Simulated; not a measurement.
# O4Na4Cu4, PBE: a self-consistent calculation at fixed positions

Program: an electronic-structure code (development build), plane waves with its own PAW datasets. The cell matches entry 1536949 of the Crystallography Open Database, at 0.985 times its volume per atom.

## Input

Lengths are in Å, energies in eV and positions fractional. Keys for the starting density, mixing and convergence are left out.

```yaml
crystal:
  lattice:
    - [-4.40836948, 4.40836948, 2.32134657]
    - [4.40836948, -4.40836948, 2.32134657]
    - [4.40836948, 4.40836948, -2.32134657]
  atoms:
    - { symbol: O, position: [0.0, 0.2917, 0.2917] }
    - { symbol: O, position: [0.2917, 0.0, 0.2917] }
    - { symbol: O, position: [0.0, 0.7083, 0.7083] }
    - { symbol: O, position: [0.7083, 0.0, 0.7083] }
    - { symbol: Na, position: [0.1736, 0.5, 0.6736] }
    - { symbol: Na, position: [0.5, 0.8264, 0.3264] }
    - { symbol: Na, position: [0.8264, 0.5, 0.3264] }
    - { symbol: Na, position: [0.5, 0.1736, 0.6736] }
    - { symbol: Cu, position: [0.1483, 0.1483, 0.2966] }
    - { symbol: Cu, position: [0.1483, 0.8517, 0.0] }
    - { symbol: Cu, position: [0.8517, 0.8517, 0.7034] }
    - { symbol: Cu, position: [0.8517, 0.1483, 0.0] }
kpoints:
  mp_grid: { grid: [5, 5, 3], shift: [0.5, 0.5, 0.0] }
magnetization:
  spin_polarized: true
scf:
  occupations: { method: fermi_dirac, width: 0.0352 }
hamiltonian:
  pseudopotentials: { kind: paw }
  xc: pbe
basis:
  ecutwfc: 420
```

## Result

- Free energy: -34718.0413 eV per cell, -2893.1701 eV per atom (its zero depends on the PAW datasets)
- Energy extrapolated to zero smearing: -34718.0413 eV per cell
- Valence electrons: 136
- k-points at the start of the run: 24
- Spin: collinear, with every site's spin moment under 0.01 μB

Electrons near each atom are the smooth valence density's integral over a sphere (radii in Å: O 0.95, Na 1.40, Cu 1.40). The spheres may overlap, only waves up to 11 Å⁻¹ are summed, and the values aren't ionic charges.

| Atom | Electrons |
|---|---|
| O 1 | 5.71 |
| O 2 | 5.71 |
| O 3 | 5.71 |
| O 4 | 5.71 |
| Na 5 | 8.45 |
| Na 6 | 8.45 |
| Na 7 | 8.45 |
| Na 8 | 8.45 |
| Cu 9 | 19.21 |
| Cu 10 | 19.21 |
| Cu 11 | 19.21 |
| Cu 12 | 19.21 |

Long-wave Fourier components of the smooth valence density, as the integral over the cell of the density times exp(-iG·r), in electrons:

| h k l | d, Å | Re | Im |
|---|---|---|---|
| 0 0 1 | 6.234 | 4.11 | 0.00 |
| 1 -1 0 | 6.234 | 4.11 | 0.00 |
| 1 -1 1 | 4.408 | -11.2 | 0.00 |
| 1 -1 -1 | 4.408 | -11.2 | 0.00 |
| 0 1 0 | 4.108 | 38.6 | 0.00 |
| 0 1 -1 | 4.108 | 38.6 | 0.00 |
| 1 0 0 | 4.108 | 38.6 | 0.00 |
| 1 0 -1 | 4.108 | 38.6 | 0.00 |
| 0 0 2 | 3.117 | -26.5 | 0.00 |
| 2 -2 0 | 3.117 | -26.5 | 0.00 |
| 0 1 1 | 3.005 | -6.29 | 0.00 |
| 0 1 -2 | 3.005 | -6.29 | 0.00 |
| 1 0 1 | 3.005 | -6.29 | 0.00 |
| 1 0 -2 | 3.005 | -6.29 | 0.00 |

This state isn't known to be the ground state.
